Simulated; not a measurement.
# Al15N16, LDA: a self-consistent calculation at fixed positions

Program: an electronic-structure code (development build), plane waves with its own PAW datasets. The cell is a slab in vacuum. It was generated, and needn't be a real material.

## Input

Lengths are in Å, energies in eV and positions fractional. Keys for the starting density, mixing and convergence are left out.

```yaml
crystal:
  lattice:
    - [12.70030202, 0.0, 0.0]
    - [-6.35015101, 10.99878418, 0.0]
    - [0.0, 0.0, 12.0]
  atoms:
    - { symbol: Al, position: [0.0, 0.25, 0.5] }
    - { symbol: Al, position: [0.0, 0.5, 0.5] }
    - { symbol: Al, position: [0.0, 0.75, 0.5] }
    - { symbol: Al, position: [0.25, 0.0, 0.5] }
    - { symbol: Al, position: [0.25, 0.25, 0.5] }
    - { symbol: Al, position: [0.25, 0.5, 0.5] }
    - { symbol: Al, position: [0.25, 0.75, 0.5] }
    - { symbol: Al, position: [0.5, 0.0, 0.5] }
    - { symbol: Al, position: [0.5, 0.25, 0.5] }
    - { symbol: Al, position: [0.5, 0.5, 0.5] }
    - { symbol: Al, position: [0.5, 0.75, 0.5] }
    - { symbol: Al, position: [0.75, 0.0, 0.5] }
    - { symbol: Al, position: [0.75, 0.25, 0.5] }
    - { symbol: Al, position: [0.75, 0.5, 0.5] }
    - { symbol: Al, position: [0.75, 0.75, 0.5] }
    - { symbol: "N", position: [0.082925937, 0.165851874, 0.5], spin: 0.6667 }
    - { symbol: "N", position: [0.083333333, 0.416666667, 0.5] }
    - { symbol: "N", position: [0.083333333, 0.666666667, 0.5] }
    - { symbol: "N", position: [0.082925937, 0.917074063, 0.5], spin: 0.6667 }
    - { symbol: "N", position: [0.333333333, 0.166666667, 0.5] }
    - { symbol: "N", position: [0.333333333, 0.416666667, 0.5] }
    - { symbol: "N", position: [0.333333333, 0.666666667, 0.5] }
    - { symbol: "N", position: [0.333333333, 0.916666667, 0.5] }
    - { symbol: "N", position: [0.583333333, 0.166666667, 0.5] }
    - { symbol: "N", position: [0.583333333, 0.416666667, 0.5] }
    - { symbol: "N", position: [0.583333333, 0.666666667, 0.5] }
    - { symbol: "N", position: [0.583333333, 0.916666667, 0.5] }
    - { symbol: "N", position: [0.833333333, 0.166666667, 0.5] }
    - { symbol: "N", position: [0.833333333, 0.416666667, 0.5] }
    - { symbol: "N", position: [0.833333333, 0.666666667, 0.5] }
    - { symbol: "N", position: [0.834148126, 0.917074063, 0.5], spin: 0.6667 }
kpoints:
  mp_grid: { grid: [2, 2, 1], shift: [0.0, 0.0, 0.0] }
magnetization:
  spin_polarized: true
scf:
  occupations: { method: gaussian, width: 0.0173 }
hamiltonian:
  pseudopotentials: { kind: paw }
  xc: lda
basis:
  ecutwfc: 420
total_charge: -1
```

## Result

- Free energy: -13694.3396 eV per cell, -441.7529 eV per atom (its zero depends on the PAW datasets)
- Energy extrapolated to zero smearing: -13694.3396 eV per cell
- Valence electrons: 126
- k-points at the start of the run: 2
- Spin: collinear
- Total spin moment of the cell: about 2.0 μB

Electrons near each atom are the smooth valence density's integral over a sphere (radii in Å: Al 1.40, N 1.02). The spheres may overlap, only waves up to 11 Å⁻¹ are summed, and the values aren't ionic charges. The spin moments are the program's own, from other spheres that don't overlap.

| Atom | Electrons | Spin moment, μB |
|---|---|---|
| Al 1 | 3.18 | 0.00 |
| Al 2 | 3.20 | 0.00 |
| Al 3 | 3.18 | 0.00 |
| Al 4 | 3.18 | 0.00 |
| Al 5 | 3.18 | 0.00 |
| Al 6 | 3.20 | 0.00 |
| Al 7 | 3.20 | 0.00 |
| Al 8 | 3.20 | 0.00 |
| Al 9 | 3.21 | 0.00 |
| Al 10 | 3.20 | 0.00 |
| Al 11 | 3.20 | 0.00 |
| Al 12 | 3.18 | 0.00 |
| Al 13 | 3.21 | 0.00 |
| Al 14 | 3.21 | 0.00 |
| Al 15 | 3.18 | 0.00 |
| N 16 | 4.71 | 0.43 |
| N 17 | 5.03 | 0.02 |
| N 18 | 5.03 | 0.02 |
| N 19 | 4.71 | 0.43 |
| N 20 | 5.03 | 0.00 |
| N 21 | 5.03 | 0.02 |
| N 22 | 5.03 | 0.00 |
| N 23 | 5.03 | 0.02 |
| N 24 | 5.03 | 0.00 |
| N 25 | 5.03 | 0.00 |
| N 26 | 5.03 | 0.02 |
| N 27 | 5.03 | 0.02 |
| N 28 | 5.03 | 0.00 |
| N 29 | 5.03 | 0.00 |
| N 30 | 5.03 | 0.00 |
| N 31 | 4.71 | 0.43 |

Long-wave Fourier components of the smooth valence density, as its integral over the cell times exp(-iG·r), in electrons:

| h k l | d, Å | Re | Im |
|---|---|---|---|
| 0 0 1 | 12.000 | -120 | 0.00 |
| 0 1 0 | 10.999 | -2.22 | -0.02 |
| 1 0 0 | 10.999 | -2.22 | 0.02 |
| 1 -1 0 | 10.999 | -2.22 | -0.02 |
| 1 0 1 | 8.108 | 2.10 | -0.02 |
| 1 0 -1 | 8.108 | 2.10 | -0.02 |
| 1 -1 1 | 8.108 | 2.10 | 0.02 |
| 1 -1 -1 | 8.108 | 2.10 | 0.02 |
| 0 1 1 | 8.108 | 2.10 | 0.02 |
| 0 1 -1 | 8.108 | 2.10 | 0.02 |
| 2 -1 0 | 6.350 | -1.69 | 0.00 |
| 1 1 0 | 6.350 | -1.69 | 0.00 |
| 1 -2 0 | 6.350 | -1.69 | 0.00 |
| 0 0 2 | 6.000 | 104 | 0.00 |

This state isn't known to be the ground state.
